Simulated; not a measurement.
# MoKRb2F6, PBE +U: a self-consistent calculation at fixed positions

Program: an electronic-structure code (development build), plane waves with its own PAW datasets. The cell is strained, with displaced atoms. It was generated, and needn't be a real material.

## Input

Lengths are in Å, energies in eV and positions fractional. Keys for the starting density, mixing and convergence are left out.

```yaml
crystal:
  lattice:
    - [-0.023807, 4.487517, 4.58996]
    - [4.591957, -0.068385, 4.634538]
    - [4.564291, 4.504429, -0.040719]
  atoms:
    - { symbol: Mo, position: [0.99322, 0.98925, 0.008843] }
    - { symbol: K, position: [0.487262, 0.508799, 0.501589] }
    - { symbol: Rb, position: [0.249391, 0.247111, 0.273815] }
    - { symbol: Rb, position: [0.752668, 0.742707, 0.75442] }
    - { symbol: F, position: [0.759582, 0.238419, 0.221461] }
    - { symbol: F, position: [0.236235, 0.761904, 0.226541] }
    - { symbol: F, position: [0.227867, 0.765627, 0.783599] }
    - { symbol: F, position: [0.773619, 0.234716, 0.746681] }
    - { symbol: F, position: [0.223973, 0.217465, 0.788758] }
    - { symbol: F, position: [0.77275, 0.758918, 0.236412] }
kpoints:
  mp_grid: { grid: [4, 4, 4], shift: [0.5, 0.5, 0.0] }
magnetization:
  spin_polarized: true
scf:
  occupations: { method: fermi_dirac }
hamiltonian:
  pseudopotentials: { kind: paw }
  xc: pbe
  hubbard:
    projectors: all-electron-ortho-atomic
    sites: [{ species: Mo, l: d, u_eff: 3.15 }]
    double_counting: amf
basis:
  ecutwfc: 420
```

## Result

- Free energy: -17889.3501 eV per cell, -1788.9350 eV per atom (its zero depends on the PAW datasets)
- Energy extrapolated to zero smearing: -17889.3501 eV per cell
- Valence electrons: 83
- k-points at the start of the run: 32
- Spin: collinear
- Total spin moment of the cell: about 1.0 μB

Electrons near each atom are the smooth valence density's integral over a sphere (radii in Å: Mo 1.40, K 1.40, Rb 1.40, F 0.96). The spheres may overlap, only waves up to 11 Å⁻¹ are summed, and the values aren't ionic charges. The spin moments are the program's own, from other spheres that don't overlap.

| Atom | Electrons | Spin moment, μB |
|---|---|---|
| Mo 1 | 12.49 | 0.54 |
| K 2 | 7.96 | 0.00 |
| Rb 3 | 7.43 | 0.00 |
| Rb 4 | 7.43 | 0.00 |
| F 5 | 6.69 | 0.01 |
| F 6 | 6.71 | 0.02 |
| F 7 | 6.71 | 0.01 |
| F 8 | 6.69 | 0.01 |
| F 9 | 6.69 | 0.03 |
| F 10 | 6.70 | 0.03 |

Eigenvalues of the Hubbard occupation matrices (spin up; spin down):

- Mo 1 4d: 0.11 0.22 0.23 0.99 0.99; 0.12 0.12 0.23 0.23 0.99

Long-wave Fourier components of the smooth valence density, as its integral over the cell times exp(-iG·r), in electrons:

| h k l | d, Å | Re | Im |
|---|---|---|---|
| 0 1 0 | 5.347 | 7.63 | 1.21 |
| 0 0 1 | 5.304 | 8.58 | -0.59 |
| 1 0 0 | 5.278 | 8.86 | -0.06 |
| 1 1 1 | 5.241 | 9.85 | 0.55 |
| 1 1 0 | 4.632 | 18.2 | 0.02 |
| 0 1 1 | 4.590 | 18.2 | 1.90 |
| 1 0 1 | 4.529 | 17.8 | 0.24 |
| 0 1 -1 | 3.269 | 11.9 | 1.06 |
| 1 2 1 | 3.261 | 12.0 | 0.48 |
| 1 0 -1 | 3.259 | 12.2 | -0.86 |
| 1 -1 0 | 3.242 | 11.6 | -0.68 |
| 2 1 1 | 3.209 | 11.6 | 0.71 |
| 1 1 2 | 3.206 | 11.9 | -3.81 |
| 1 2 0 | 2.803 | -0.54 | 0.75 |

This state isn't known to be the ground state.
